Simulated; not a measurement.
# SrPdSn3Sb, HSE06: a self-consistent calculation at fixed positions

Program: an electronic-structure code (development build), plane waves with its own PAW datasets. The cell is a crystal's, with a point defect. It was generated, and needn't be a real material.

## Input

Lengths are in Å, energies in eV and positions fractional. Keys for the starting density, mixing and convergence are left out.

```yaml
crystal:
  lattice:
    - [0.012599, 5.338759, 0.013304]
    - [5.22679, 0.012599, 0.00982]
    - [2.608183, 2.660084, -6.126592]
  atoms:
    - { symbol: Sr, position: [0.998542, 0.977922, 0.995473] }
    - { symbol: Pd, position: [0.64817, 0.643708, 0.725392] }
    - { symbol: Sn, position: [0.744004, 0.240739, 0.515748] }
    - { symbol: Sn, position: [0.226028, 0.743505, 0.52778] }
    - { symbol: Sn, position: [0.404007, 0.418831, 0.179953] }
    - { symbol: Sb, position: [0.311091, 0.354899, 0.524292] }
kpoints:
  mp_grid: { grid: [2, 2, 2], shift: [0, 0, 0] }
magnetization:
  spin_polarized: false
scf:
  occupations: { method: fermi_dirac, width: 0.1368 }
hamiltonian:
  pseudopotentials: { kind: paw }
  xc: hse06
basis:
  ecutwfc: 420
```

## Result

The hybrid ran on the mesh above. Its free energy and density were then corrected to a 4×4×3 mesh, by adding the change that a PBE run showed between the two meshes.

- Free energy: -35088.1415 eV per cell, -5848.0236 eV per atom (its zero depends on the PAW datasets)
- Valence electrons: 85
- k-points at the start of the run: 8
- Spin: not polarised

Electrons near each atom are the smooth valence density's integral over a sphere (radii in Å: Sr 1.40, Pd 1.40, Sn 1.40, Sb 1.40). The spheres may overlap, only waves up to 11 Å⁻¹ are summed, and the values aren't ionic charges.

| Atom | Electrons |
|---|---|
| Sr 1 | 7.95 |
| Pd 2 | 17.20 |
| Sn 3 | 12.40 |
| Sn 4 | 12.76 |
| Sn 5 | 12.55 |
| Sb 6 | 14.32 |

Long-wave Fourier components of the smooth valence density, as its integral over the cell times exp(-iG·r), in electrons:

| h k l | d, Å | Re | Im |
|---|---|---|---|
| 0 0 1 | 6.138 | -26.1 | 10.6 |
| 1 0 0 | 4.905 | -14.5 | -5.00 |
| 1 0 1 | 4.887 | -7.69 | 5.29 |
| 0 1 0 | 4.816 | -19.2 | -1.90 |
| 0 1 1 | 4.803 | -5.00 | 4.73 |
| 1 1 1 | 3.744 | 13.3 | -10.5 |
| 1 -1 0 | 3.726 | 19.5 | 1.73 |
| 1 0 -1 | 3.256 | 17.9 | 5.98 |
| 1 0 2 | 3.240 | 9.31 | -5.44 |
| 0 1 -1 | 3.228 | 21.4 | 6.30 |
| 0 1 2 | 3.216 | 10.2 | -3.04 |
| 1 1 0 | 3.205 | 17.7 | 7.10 |
| 1 1 2 | 3.187 | 22.6 | 12.4 |
| 1 -1 -1 | 3.186 | 13.6 | -5.67 |

This state isn't known to be the ground state.
